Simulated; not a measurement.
# Se4Cl4Hg6Br, PBE: a self-consistent calculation at fixed positions

Program: an electronic-structure code (development build), plane waves with its own PAW datasets. The cell is a crystal's, with a point defect. It was generated, and needn't be a real material.

## Input

Lengths are in Å, energies in eV and positions fractional. Keys for the starting density, mixing and convergence are left out.

```yaml
crystal:
  lattice:
    - [-4.690952, 4.458257, 4.322765]
    - [4.894603, -4.7893, 4.85746]
    - [4.533217, 4.631565, -4.653809]
  atoms:
    - { symbol: Se, position: [0.542088, 0.5383, 0.567704] }
    - { symbol: Se, position: [0.507544, 0.008253, 0.943873] }
    - { symbol: Se, position: [0.973319, 0.50634, 0.993356] }
    - { symbol: Se, position: [0.969702, 0.934616, 0.486273] }
    - { symbol: Cl, position: [0.038399, 0.017897, 0.038259] }
    - { symbol: Cl, position: [0.501761, 0.996193, 0.439589] }
    - { symbol: Cl, position: [0.452494, 0.500555, 0.996077] }
    - { symbol: Cl, position: [0.993734, 0.46171, 0.484103] }
    - { symbol: Hg, position: [0.258041, 0.571268, 0.300269] }
    - { symbol: Hg, position: [0.778615, 0.958122, 0.210238] }
    - { symbol: Hg, position: [0.308205, 0.271656, 0.544977] }
    - { symbol: Hg, position: [0.188168, 0.735213, 0.914215] }
    - { symbol: Hg, position: [0.581873, 0.318386, 0.263139] }
    - { symbol: Hg, position: [0.951934, 0.218509, 0.762259] }
    - { symbol: Br, position: [0.176188, 0.87703, 0.273543] }
kpoints:
  mp_grid: { grid: [3, 3, 3], shift: [0.5, 0.5, 0.5] }
magnetization:
  spin_polarized: false
scf:
  occupations: { method: gaussian, width: 0.0391 }
  lower_state_search: "off"
hamiltonian:
  pseudopotentials: { kind: paw }
  xc: pbe
total_charge: 2
basis:
  ecutwfc: 420
```

## Result

- Free energy: -111873.0033 eV per cell, -7458.2002 eV per atom (its zero depends on the PAW datasets)
- Energy extrapolated to zero smearing: -111873.0008 eV per cell
- Valence electrons: 217
- k-points at the start of the run: 14
- Spin: not polarised

Electrons near each atom are the smooth valence density's integral over a sphere (radii in Å: Se 1.40, Cl 1.28, Hg 1.40, Br 1.40). The spheres may overlap, only waves up to 11 Å⁻¹ are summed, and the values aren't ionic charges.

| Atom | Electrons |
|---|---|
| Se 1 | 15.09 |
| Se 2 | 14.81 |
| Se 3 | 15.20 |
| Se 4 | 14.95 |
| Cl 5 | 6.13 |
| Cl 6 | 6.29 |
| Cl 7 | 6.09 |
| Cl 8 | 6.13 |
| Hg 9 | 18.52 |
| Hg 10 | 18.57 |
| Hg 11 | 18.64 |
| Hg 12 | 18.55 |
| Hg 13 | 18.43 |
| Hg 14 | 18.51 |
| Br 15 | 6.35 |

Long-wave Fourier components of the smooth valence density, as its integral over the cell times exp(-iG·r), in electrons:

| h k l | d, Å | Re | Im |
|---|---|---|---|
| 0 1 0 | 6.707 | -3.62 | -10.3 |
| 0 1 -1 | 6.686 | -2.48 | 23.9 |
| 1 -1 0 | 6.638 | -4.08 | 13.8 |
| 1 0 -1 | 6.431 | 3.96 | -12.5 |
| 0 0 1 | 6.431 | -2.87 | -19.3 |
| 1 0 0 | 6.225 | 6.69 | -17.4 |
| 1 -1 -1 | 4.709 | -50.3 | 4.50 |
| 1 1 -1 | 4.578 | -52.5 | 8.17 |
| 1 -1 1 | 4.534 | -59.1 | -0.91 |
| 1 -2 0 | 3.951 | 12.3 | 24.6 |
| 0 2 -1 | 3.921 | -13.4 | 19.2 |
| 1 -2 1 | 3.894 | -12.8 | -39.4 |
| 1 1 -2 | 3.769 | -26.0 | -13.7 |
| 0 1 1 | 3.768 | 16.7 | 17.1 |

This state isn't known to be the ground state.
